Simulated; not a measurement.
# Dy2Rh4, r2SCAN: a self-consistent calculation at fixed positions

Program: an electronic-structure code (development build), plane waves with its own PAW datasets. The cell is a known structure type with other elements put in, at an estimated volume. It was generated, and needn't be a real material.

## Input

Lengths are in Å, energies in eV and positions fractional. Keys for the starting density, mixing and convergence are left out.

```yaml
crystal:
  lattice:
    - [0.0, 3.796771, 3.796771]
    - [3.796771, 0.0, 3.796771]
    - [3.796771, 3.796771, 0.0]
  atoms:
    - { symbol: Dy, position: [0.0, 0.0, 0.0] }
    - { symbol: Dy, position: [0.25, 0.25, 0.25] }
    - { symbol: Rh, position: [0.625, 0.625, 0.625] }
    - { symbol: Rh, position: [0.125, 0.625, 0.625] }
    - { symbol: Rh, position: [0.625, 0.625, 0.125] }
    - { symbol: Rh, position: [0.625, 0.125, 0.625] }
kpoints:
  mp_grid: { grid: [4, 4, 4], shift: [0.0, 0.0, 0.0] }
magnetization:
  spin_polarized: false
scf:
  occupations: { method: fermi_dirac }
  lower_state_search: "off"
hamiltonian:
  pseudopotentials: { kind: paw }
  xc: r2scan
basis:
  ecutwfc: 500
```

## Result

- Free energy: -46891.4974 eV per cell, -7815.2496 eV per atom (its zero depends on the PAW datasets)
- Energy extrapolated to zero smearing: -46891.1216 eV per cell
- Valence electrons: 108
- k-points at the start of the run: 8
- Spin: not polarised

Electrons near each atom are the smooth valence density's integral over a sphere (radii in Å: Dy 1.40, Rh 1.40). The spheres may overlap, only waves up to 11 Å⁻¹ are summed, and the values aren't ionic charges.

| Atom | Electrons |
|---|---|
| Dy 1 | 17.89 |
| Dy 2 | 17.89 |
| Rh 3 | 16.36 |
| Rh 4 | 16.36 |
| Rh 5 | 16.36 |
| Rh 6 | 16.36 |

Long-wave Fourier components of the smooth valence density, as its integral over the cell times exp(-iG·r), in electrons:

| h k l | d, Å | Re | Im |
|---|---|---|---|
| 0 0 1 | 4.384 | -3.59 | 3.59 |
| 0 1 0 | 4.384 | -3.59 | 3.59 |
| 1 0 0 | 4.384 | -3.59 | 3.59 |
| 1 1 1 | 4.384 | -3.59 | -3.59 |
| 0 1 -1 | 2.685 | 23.0 | 0.00 |
| 1 0 -1 | 2.685 | 23.0 | 0.00 |
| 1 1 2 | 2.685 | 23.0 | 0.00 |
| 1 -1 0 | 2.685 | 23.0 | 0.00 |
| 1 2 1 | 2.685 | 23.0 | 0.00 |
| 2 1 1 | 2.685 | 23.0 | 0.00 |
| 0 1 2 | 2.289 | 21.5 | 21.5 |
| 0 2 1 | 2.289 | 21.5 | 21.5 |
| 1 0 2 | 2.289 | 21.5 | 21.5 |
| 1 1 -1 | 2.289 | 21.5 | -21.5 |

A later search on this cell and these settings reached a state 105 meV per atom lower, so the state above isn't the ground state.
